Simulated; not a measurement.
# Ag2Ga2Se4, r2SCAN: a self-consistent calculation at fixed positions

Program: an electronic-structure code (development build), plane waves with its own PAW datasets. The cell is a known structure type with other elements put in, at an estimated volume. It was generated, and needn't be a real material.

## Input

Lengths are in Å, energies in eV and positions fractional. Keys for the starting density, mixing and convergence are left out.

```yaml
crystal:
  lattice:
    - [0.0, 5.97441, 0.0]
    - [5.97441, 0.0, 0.0]
    - [2.987205, 2.987205, -5.344677]
  atoms:
    - { symbol: Ag, position: [0.0, 0.0, 0.0] }
    - { symbol: Ag, position: [0.75, 0.25, 0.5] }
    - { symbol: Ga, position: [0.5, 0.5, 0.0] }
    - { symbol: Ga, position: [0.25, 0.75, 0.5] }
    - { symbol: Se, position: [0.375, 0.429, 0.75] }
    - { symbol: Se, position: [0.571, 0.125, 0.25] }
    - { symbol: Se, position: [0.875, 0.821, 0.75] }
    - { symbol: Se, position: [0.179, 0.625, 0.25] }
kpoints:
  mp_grid: { grid: [4, 4, 4], shift: [0.0, 0.0, 0.5] }
magnetization:
  spin_polarized: false
scf:
  occupations: { method: fermi_dirac }
  lower_state_search: "off"
hamiltonian:
  pseudopotentials: { kind: paw }
  xc: r2scan
basis:
  ecutwfc: 500
```

## Result

- Free energy: -44704.8337 eV per cell, -5588.1042 eV per atom (its zero depends on the PAW datasets)
- Energy extrapolated to zero smearing: -44704.8337 eV per cell
- Valence electrons: 128
- k-points at the start of the run: 11
- Spin: not polarised

Electrons near each atom are the smooth valence density's integral over a sphere (radii in Å: Ag 1.40, Ga 1.40, Se 1.40). The spheres may overlap, only waves up to 11 Å⁻¹ are summed, and the values aren't ionic charges.

| Atom | Electrons |
|---|---|
| Ag 1 | 17.99 |
| Ag 2 | 17.99 |
| Ga 3 | 12.39 |
| Ga 4 | 12.39 |
| Se 5 | 15.23 |
| Se 6 | 15.23 |
| Se 7 | 15.23 |
| Se 8 | 15.23 |

Long-wave Fourier components of the smooth valence density, as its integral over the cell times exp(-iG·r), in electrons:

| h k l | d, Å | Re | Im |
|---|---|---|---|
| 0 1 0 | 5.215 | -1.30 | 1.30 |
| 0 1 1 | 5.215 | -1.30 | -1.30 |
| 1 0 0 | 5.215 | -1.30 | -1.30 |
| 1 0 1 | 5.215 | -1.30 | 1.30 |
| 1 1 0 | 3.314 | 46.0 | 43.7 |
| 1 1 2 | 3.314 | 46.0 | -43.7 |
| 1 -1 1 | 3.314 | 46.0 | 43.7 |
| 1 -1 -1 | 3.314 | 46.0 | -43.7 |
| 0 1 2 | 3.060 | 9.00 | -9.00 |
| 0 1 -1 | 3.060 | 9.00 | 9.00 |
| 1 0 2 | 3.060 | 9.00 | 9.00 |
| 1 0 -1 | 3.060 | 9.00 | -9.00 |
| 0 2 1 | 2.987 | 4.64 | 0.00 |
| 2 0 1 | 2.987 | 4.64 | 0.00 |

This state isn't known to be the ground state.
